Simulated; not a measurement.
# Ag2In2Ba2, r2SCAN: a self-consistent calculation at fixed positions

Program: an electronic-structure code (development build), plane waves with its own PAW datasets. The cell is a known structure type with other elements put in, then strained and with its atoms displaced. It was generated, and needn't be a real material.

## Input

Lengths are in Å, energies in eV and positions fractional. Keys for the starting density, mixing and convergence are left out.

```yaml
crystal:
  lattice:
    - [2.364689, 4.209603, 0.074733]
    - [-2.328642, 4.188791, 0.000776]
    - [0.140315, 0.082712, 9.309266]
  atoms:
    - { symbol: Ag, position: [0.995972, 0.998899, 0.984087] }
    - { symbol: Ag, position: [0.997847, 0.996633, 0.489052] }
    - { symbol: In, position: [0.334772, 0.344197, 0.758254] }
    - { symbol: In, position: [0.655526, 0.650464, 0.249145] }
    - { symbol: Ba, position: [0.337701, 0.317206, 0.236286] }
    - { symbol: Ba, position: [0.671722, 0.674023, 0.737036] }
kpoints:
  mp_grid: { grid: [5, 5, 2], shift: [0.5, 0.5, 0.5] }
magnetization:
  spin_polarized: false
scf:
  occupations: { method: fermi_dirac }
  lower_state_search: "off"
hamiltonian:
  pseudopotentials: { kind: paw }
  xc: r2scan
basis:
  ecutwfc: 500
```

## Result

- Free energy: -38356.0006 eV per cell, -6392.6668 eV per atom (its zero depends on the PAW datasets)
- Energy extrapolated to zero smearing: -38355.9429 eV per cell
- Valence electrons: 84
- k-points at the start of the run: 25
- Spin: not polarised

Electrons near each atom are the smooth valence density's integral over a sphere (radii in Å: Ag 1.40, In 1.40, Ba 1.40). The spheres may overlap, only waves up to 11 Å⁻¹ are summed, and the values aren't ionic charges.

| Atom | Electrons |
|---|---|
| Ag 1 | 17.93 |
| Ag 2 | 17.93 |
| In 3 | 11.66 |
| In 4 | 11.66 |
| Ba 5 | 7.58 |
| Ba 6 | 7.58 |

Long-wave Fourier components of the smooth valence density, as its integral over the cell times exp(-iG·r), in electrons:

| h k l | d, Å | Re | Im |
|---|---|---|---|
| 0 0 1 | 9.305 | 0.69 | 0.55 |
| 0 0 2 | 4.652 | -0.85 | 4.22 |
| 1 1 0 | 4.199 | 17.0 | 0.67 |
| 1 0 0 | 4.110 | 14.9 | 0.43 |
| 0 1 0 | 4.081 | 14.9 | 0.12 |
| 1 1 1 | 3.853 | -8.98 | 0.65 |
| 1 0 1 | 3.810 | 6.57 | 0.29 |
| 1 1 -1 | 3.802 | 8.42 | 1.33 |
| 0 1 -1 | 3.763 | -6.51 | -1.73 |
| 0 1 1 | 3.713 | 5.89 | -0.77 |
| 1 0 -1 | 3.711 | -7.23 | -2.00 |
| 1 1 2 | 3.145 | 35.0 | 5.97 |
| 1 0 2 | 3.136 | 38.2 | 5.28 |
| 0 0 3 | 3.102 | -1.67 | 1.25 |

This state isn't known to be the ground state.
